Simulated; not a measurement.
# Co8F4, a composed functional: a self-consistent calculation at fixed positions

Program: an electronic-structure code (development build), plane waves with its own PAW datasets. The cell is disordered. It was generated, and needn't be a real material.

## Input

Lengths are in Å, energies in eV and positions fractional. Keys for the starting density, mixing and convergence are left out.

```yaml
crystal:
  lattice:
    - [6.010662, 0.100475, -0.738999]
    - [0.68007, 4.852669, 0.320262]
    - [-0.082585, -1.156134, 4.705597]
  atoms:
    - { symbol: Co, position: [0.541318, 0.101432, 0.798799] }
    - { symbol: Co, position: [0.82116, 0.27249, 0.567153] }
    - { symbol: Co, position: [0.775537, 0.688397, 0.928267] }
    - { symbol: Co, position: [0.405736, 0.55881, 0.678258] }
    - { symbol: Co, position: [0.174072, 0.977257, 0.55982] }
    - { symbol: Co, position: [0.554936, 0.483837, 0.213105] }
    - { symbol: Co, position: [0.170357, 0.702864, 0.07773] }
    - { symbol: Co, position: [0.216824, 0.197231, 0.092681] }
    - { symbol: F, position: [0.87488, 0.246162, 0.149899] }
    - { symbol: F, position: [0.120871, 0.382743, 0.483933] }
    - { symbol: F, position: [0.462536, 0.846211, 0.046495] }
    - { symbol: F, position: [0.658781, 0.057191, 0.211716] }
kpoints:
  mp_grid: { grid: [3, 4, 4], shift: [0.5, 0.0, 0.5] }
magnetization:
  spin_polarized: false
scf:
  occupations: { method: fermi_dirac, width: 0.1107 }
  lower_state_search: "off"
hamiltonian:
  pseudopotentials: { kind: paw }
  xc: { exchange: { rpbe: 0.39, b88: 0.61 }, correlation: vwn5 }
basis:
  ecutwfc: 420
```

## Result

- Free energy: -44556.7829 eV per cell, -3713.0652 eV per atom (its zero depends on the PAW datasets)
- Energy extrapolated to zero smearing: -44556.1530 eV per cell
- Valence electrons: 164
- k-points at the start of the run: 24
- Spin: not polarised

Electrons near each atom are the smooth valence density's integral over a sphere (radii in Å: Co 1.39, F 0.96). The spheres may overlap, only waves up to 11 Å⁻¹ are summed, and the values aren't ionic charges.

| Atom | Electrons |
|---|---|
| Co 1 | 16.80 |
| Co 2 | 16.64 |
| Co 3 | 16.57 |
| Co 4 | 16.72 |
| Co 5 | 16.57 |
| Co 6 | 16.76 |
| Co 7 | 16.68 |
| Co 8 | 16.62 |
| F 9 | 6.77 |
| F 10 | 6.75 |
| F 11 | 6.88 |
| F 12 | 6.85 |

Long-wave Fourier components of the smooth valence density, as its integral over the cell times exp(-iG·r), in electrons:

| h k l | d, Å | Re | Im |
|---|---|---|---|
| 1 0 0 | 5.951 | -16.0 | -8.64 |
| 0 1 0 | 4.797 | -4.35 | -11.3 |
| 0 0 1 | 4.739 | 17.8 | 2.44 |
| 1 1 0 | 3.985 | 17.6 | -12.5 |
| 1 0 -1 | 3.938 | -6.88 | 10.8 |
| 0 1 -1 | 3.673 | 4.66 | 14.6 |
| 1 -1 0 | 3.526 | -2.70 | -2.78 |
| 1 0 1 | 3.513 | -14.8 | -6.14 |
| 1 1 -1 | 3.423 | -23.8 | 18.1 |
| 0 1 1 | 3.133 | -5.78 | 27.9 |
| 2 0 0 | 2.975 | -17.1 | -17.2 |
| 1 -1 1 | 2.894 | 7.10 | -14.6 |
| 1 1 1 | 2.777 | -32.2 | 5.13 |
| 1 -1 -1 | 2.768 | 4.10 | -0.80 |

This state isn't known to be the ground state.
